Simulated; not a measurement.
# O4N8, a composed functional: a self-consistent calculation at fixed positions

Program: an electronic-structure code (development build), plane waves with its own PAW datasets. The cell matches entry 1010059 of the Crystallography Open Database, at 0.961 times its volume per atom.

## Input

Lengths are in Å, energies in eV and positions fractional. Keys for the starting density, mixing and convergence are left out.

```yaml
crystal:
  lattice:
    - [5.64450279, 0.0, 0.0]
    - [0.0, 5.64450279, 0.0]
    - [0.0, 0.0, 5.64450279]
  atoms:
    - { symbol: O, position: [0.0, 0.0, 0.0] }
    - { symbol: O, position: [0.5, 0.0, 0.5] }
    - { symbol: O, position: [0.5, 0.5, 0.0] }
    - { symbol: O, position: [0.0, 0.5, 0.5] }
    - { symbol: "N", position: [0.117, 0.117, 0.117] }
    - { symbol: "N", position: [0.383, 0.883, 0.617] }
    - { symbol: "N", position: [0.617, 0.383, 0.883] }
    - { symbol: "N", position: [0.883, 0.617, 0.383] }
    - { symbol: "N", position: [0.883, 0.883, 0.883] }
    - { symbol: "N", position: [0.617, 0.117, 0.383] }
    - { symbol: "N", position: [0.383, 0.617, 0.117] }
    - { symbol: "N", position: [0.117, 0.383, 0.617] }
kpoints:
  mp_grid: { grid: [3, 3, 3], shift: [0.0, 0.0, 0.0] }
magnetization:
  spin_polarized: false
scf:
  occupations: { method: tetrahedron }
  lower_state_search: "off"
hamiltonian:
  pseudopotentials: { kind: paw }
  xc:
    exchange: { pbe: { weight: 1.0, kappa: 0.628, mu: 0.1573 } }
    correlation: lyp
basis:
  ecutwfc: 420
```

## Result

- Free energy: -5260.2039 eV per cell, -438.3503 eV per atom (its zero depends on the PAW datasets)
- Valence electrons: 64
- k-points at the start of the run: 4
- Spin: not polarised

Electrons near each atom are the smooth valence density's integral over a sphere (radii in Å: O 0.95, N 1.02). The spheres may overlap, only waves up to 11 Å⁻¹ are summed, and the values aren't ionic charges.

| Atom | Electrons |
|---|---|
| O 1 | 6.70 |
| O 2 | 6.70 |
| O 3 | 6.70 |
| O 4 | 6.70 |
| N 5 | 5.63 |
| N 6 | 5.63 |
| N 7 | 5.63 |
| N 8 | 5.63 |
| N 9 | 5.63 |
| N 10 | 5.63 |
| N 11 | 5.63 |
| N 12 | 5.63 |

Long-wave Fourier components of the smooth valence density, as its integral over the cell times exp(-iG·r), in electrons:

| h k l | d, Å | Re | Im |
|---|---|---|---|
| 1 1 1 | 3.259 | 28.0 | 0.00 |
| 1 1 -1 | 3.259 | 28.0 | 0.00 |
| 1 -1 1 | 3.259 | 28.0 | 0.00 |
| 1 -1 -1 | 3.259 | 28.0 | 0.00 |
| 0 0 2 | 2.822 | 17.7 | 0.00 |
| 0 2 0 | 2.822 | 17.7 | 0.00 |
| 2 0 0 | 2.822 | 17.7 | 0.00 |
| 0 2 1 | 2.524 | -15.1 | 0.00 |
| 0 2 -1 | 2.524 | 15.1 | 0.00 |
| 1 0 2 | 2.524 | -15.1 | 0.00 |
| 1 0 -2 | 2.524 | 15.1 | 0.00 |
| 2 1 0 | 2.524 | -15.1 | 0.00 |
| 2 -1 0 | 2.524 | 15.1 | 0.00 |
| 1 1 2 | 2.304 | -9.94 | 0.00 |

This state isn't known to be the ground state.
